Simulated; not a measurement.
# VAl11N12, PBE +U: a self-consistent calculation at fixed positions

Program: an electronic-structure code (development build), plane waves with its own PAW datasets. The cell is a crystal's, with a point defect. It was generated, and needn't be a real material.

## Input

Lengths are in Å, energies in eV and positions fractional. Keys for the starting density, mixing and convergence are left out.

```yaml
crystal:
  lattice:
    - [0.0, 4.3847896, 4.3847896]
    - [4.3847896, 0.0, 4.3847896]
    - [6.57718441, 6.57718441, 0.0]
  atoms:
    - { symbol: V, position: [0.0, 0.0, 0.0], spin: -1.48 }
    - { symbol: Al, position: [0.0, 0.0, 0.333333333] }
    - { symbol: Al, position: [0.0, 0.0, 0.666666667] }
    - { symbol: Al, position: [0.0, 0.5, 0.0] }
    - { symbol: Al, position: [0.0, 0.5, 0.333333333] }
    - { symbol: Al, position: [0.0, 0.5, 0.666666667] }
    - { symbol: Al, position: [0.5, 0.0, 0.0] }
    - { symbol: Al, position: [0.5, 0.0, 0.333333333] }
    - { symbol: Al, position: [0.5, 0.0, 0.666666667] }
    - { symbol: Al, position: [0.5, 0.5, 0.0] }
    - { symbol: Al, position: [0.5, 0.5, 0.333333333] }
    - { symbol: Al, position: [0.5, 0.5, 0.666666667] }
    - { symbol: "N", position: [0.128132123, 0.128132123, 0.085421415] }
    - { symbol: "N", position: [0.125, 0.125, 0.416666667] }
    - { symbol: "N", position: [0.128132123, 0.128132123, 0.743735754] }
    - { symbol: "N", position: [0.128132123, 0.615603631, 0.085421415] }
    - { symbol: "N", position: [0.125, 0.625, 0.416666667] }
    - { symbol: "N", position: [0.125, 0.625, 0.75] }
    - { symbol: "N", position: [0.615603631, 0.128132123, 0.085421415] }
    - { symbol: "N", position: [0.625, 0.125, 0.416666667] }
    - { symbol: "N", position: [0.625, 0.125, 0.75] }
    - { symbol: "N", position: [0.625, 0.625, 0.083333333] }
    - { symbol: "N", position: [0.625, 0.625, 0.416666667] }
    - { symbol: "N", position: [0.625, 0.625, 0.75] }
kpoints:
  mp_grid: { grid: [4, 4, 3], shift: [0.0, 0.0, 0.0] }
magnetization:
  spin_polarized: true
scf:
  occupations: { method: fermi_dirac, width: 0.066 }
  lower_state_search: "off"
hamiltonian:
  pseudopotentials: { kind: paw }
  xc: pbe
  hubbard:
    projectors: all-electron-ortho-atomic
    sites: [{ species: V, l: d, u_eff: 5.13 }]
basis:
  ecutwfc: 420
```

## Result

- Free energy: -13459.6493 eV per cell, -560.8187 eV per atom (its zero depends on the PAW datasets)
- Valence electrons: 106
- Spin: collinear
- Total spin moment of the cell: about -2.0 μB

Electrons near each atom are the smooth valence density's integral over a sphere (radii in Å: V 1.40, Al 1.40, N 1.02). The spheres may overlap, only waves up to 11 Å⁻¹ are summed, and the values aren't ionic charges. The spin moments are the program's own, from other spheres that don't overlap.

| Atom | Electrons | Spin moment, μB |
|---|---|---|
| V 1 | 12.96 | -1.50 |
| Al 2 | 3.44 | 0.00 |
| Al 3 | 3.44 | 0.00 |
| Al 4 | 3.47 | 0.00 |
| Al 5 | 3.43 | 0.00 |
| Al 6 | 3.43 | 0.00 |
| Al 7 | 3.47 | 0.00 |
| Al 8 | 3.43 | 0.00 |
| Al 9 | 3.43 | 0.00 |
| Al 10 | 3.47 | 0.00 |
| Al 11 | 3.40 | 0.00 |
| Al 12 | 3.40 | 0.00 |
| N 13 | 5.18 | 0.01 |
| N 14 | 5.16 | 0.00 |
| N 15 | 5.18 | 0.01 |
| N 16 | 5.18 | 0.01 |
| N 17 | 5.16 | 0.00 |
| N 18 | 5.16 | 0.00 |
| N 19 | 5.18 | 0.01 |
| N 20 | 5.16 | 0.00 |
| N 21 | 5.16 | 0.00 |
| N 22 | 5.16 | 0.00 |
| N 23 | 5.16 | 0.00 |
| N 24 | 5.16 | 0.00 |

Eigenvalues of the Hubbard occupation matrices (spin up; spin down):

- V 1 3d: 0.06 0.06 0.18 0.19 0.19; 0.23 0.24 0.24 0.99 0.99

Long-wave Fourier components of the smooth valence density, as its integral over the cell times exp(-iG·r), in electrons:

| h k l | d, Å | Re | Im |
|---|---|---|---|
| 0 0 1 | 7.595 | 9.29 | -0.19 |
| 1 1 1 | 5.370 | 8.79 | 0.27 |
| 0 1 1 | 5.063 | 8.55 | -0.07 |
| 1 0 1 | 5.063 | 8.55 | -0.07 |
| 0 1 0 | 5.063 | 8.75 | -0.42 |
| 1 0 0 | 5.063 | 8.75 | -0.42 |
| 1 1 2 | 4.385 | 8.50 | 0.37 |
| 1 1 0 | 4.385 | 8.16 | 0.00 |
| 0 0 2 | 3.797 | 8.28 | -0.51 |
| 0 1 2 | 3.684 | 7.79 | -0.04 |
| 1 0 2 | 3.684 | 7.79 | -0.04 |
| 0 1 -1 | 3.684 | 8.21 | -0.17 |
| 1 0 -1 | 3.684 | 8.21 | -0.17 |
| 1 1 3 | 3.100 | 7.96 | 0.00 |

This state isn't known to be the ground state.
